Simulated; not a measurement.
# Sn8Sr2, PBE: a self-consistent calculation at fixed positions

Program: an electronic-structure code (development build), plane waves with its own PAW datasets. The cell is strained, with displaced atoms. It was generated, and needn't be a real material.

## Input

Lengths are in Å, energies in eV and positions fractional. Keys for the starting density, mixing and convergence are left out.

```yaml
crystal:
  lattice:
    - [4.608818, 0.020986, -0.033711]
    - [2.264936, -8.600255, -0.018762]
    - [0.05154, -0.00155, -6.963318]
  atoms:
    - { symbol: Sn, position: [0.225859, 0.601016, 0.971223] }
    - { symbol: Sn, position: [0.755267, 0.401227, 0.450793] }
    - { symbol: Sn, position: [0.861189, 0.402841, 0.031541] }
    - { symbol: Sn, position: [0.166913, 0.603162, 0.54659] }
    - { symbol: Sn, position: [0.57858, 0.816719, 0.74494] }
    - { symbol: Sn, position: [0.35585, 0.194275, 0.241369] }
    - { symbol: Sn, position: [0.014588, 0.008071, 0.983915] }
    - { symbol: Sn, position: [0.989115, 0.018694, 0.505105] }
    - { symbol: Sr, position: [0.318735, 0.225834, 0.746401] }
    - { symbol: Sr, position: [0.65086, 0.764629, 0.231] }
kpoints:
  mp_grid: { grid: [4, 2, 3], shift: [0.0, 0.5, 0.0] }
magnetization:
  spin_polarized: false
scf:
  occupations: { method: fermi_dirac }
  lower_state_search: "off"
hamiltonian:
  pseudopotentials: { kind: paw }
  xc: pbe
basis:
  ecutwfc: 420
```

## Result

- Free energy: -55284.3796 eV per cell, -5528.4380 eV per atom (its zero depends on the PAW datasets)
- Energy extrapolated to zero smearing: -55284.3021 eV per cell
- Valence electrons: 132
- k-points at the start of the run: 12
- Spin: not polarised

Electrons near each atom are the smooth valence density's integral over a sphere (radii in Å: Sn 1.40, Sr 1.40). The spheres may overlap, only waves up to 11 Å⁻¹ are summed, and the values aren't ionic charges.

| Atom | Electrons |
|---|---|
| Sn 1 | 12.31 |
| Sn 2 | 12.27 |
| Sn 3 | 12.35 |
| Sn 4 | 12.26 |
| Sn 5 | 12.17 |
| Sn 6 | 12.20 |
| Sn 7 | 12.18 |
| Sn 8 | 12.17 |
| Sr 9 | 8.16 |
| Sr 10 | 8.10 |

Long-wave Fourier components of the smooth valence density, as the integral over the cell of the density times exp(-iG·r), in electrons:

| h k l | d, Å | Re | Im |
|---|---|---|---|
| 0 1 0 | 8.611 | -4.24 | -1.90 |
| 0 0 1 | 6.963 | 1.70 | 1.34 |
| 0 1 1 | 5.416 | -13.5 | 4.00 |
| 0 1 -1 | 5.413 | 12.5 | -2.25 |
| 1 0 0 | 4.462 | 12.7 | -5.17 |
| 1 1 0 | 4.441 | 1.69 | -6.24 |
| 0 2 0 | 4.305 | 5.89 | -3.57 |
| 1 0 1 | 3.781 | 8.60 | -4.72 |
| 1 1 1 | 3.769 | -7.60 | -1.62 |
| 1 0 -1 | 3.733 | -4.21 | -4.70 |
| 1 1 -1 | 3.720 | 0.48 | -5.31 |
| 0 2 1 | 3.663 | -1.52 | 2.80 |
| 0 2 -1 | 3.661 | 1.51 | -1.06 |
| 1 -1 0 | 3.610 | 3.06 | 3.73 |

This state isn't known to be the ground state.
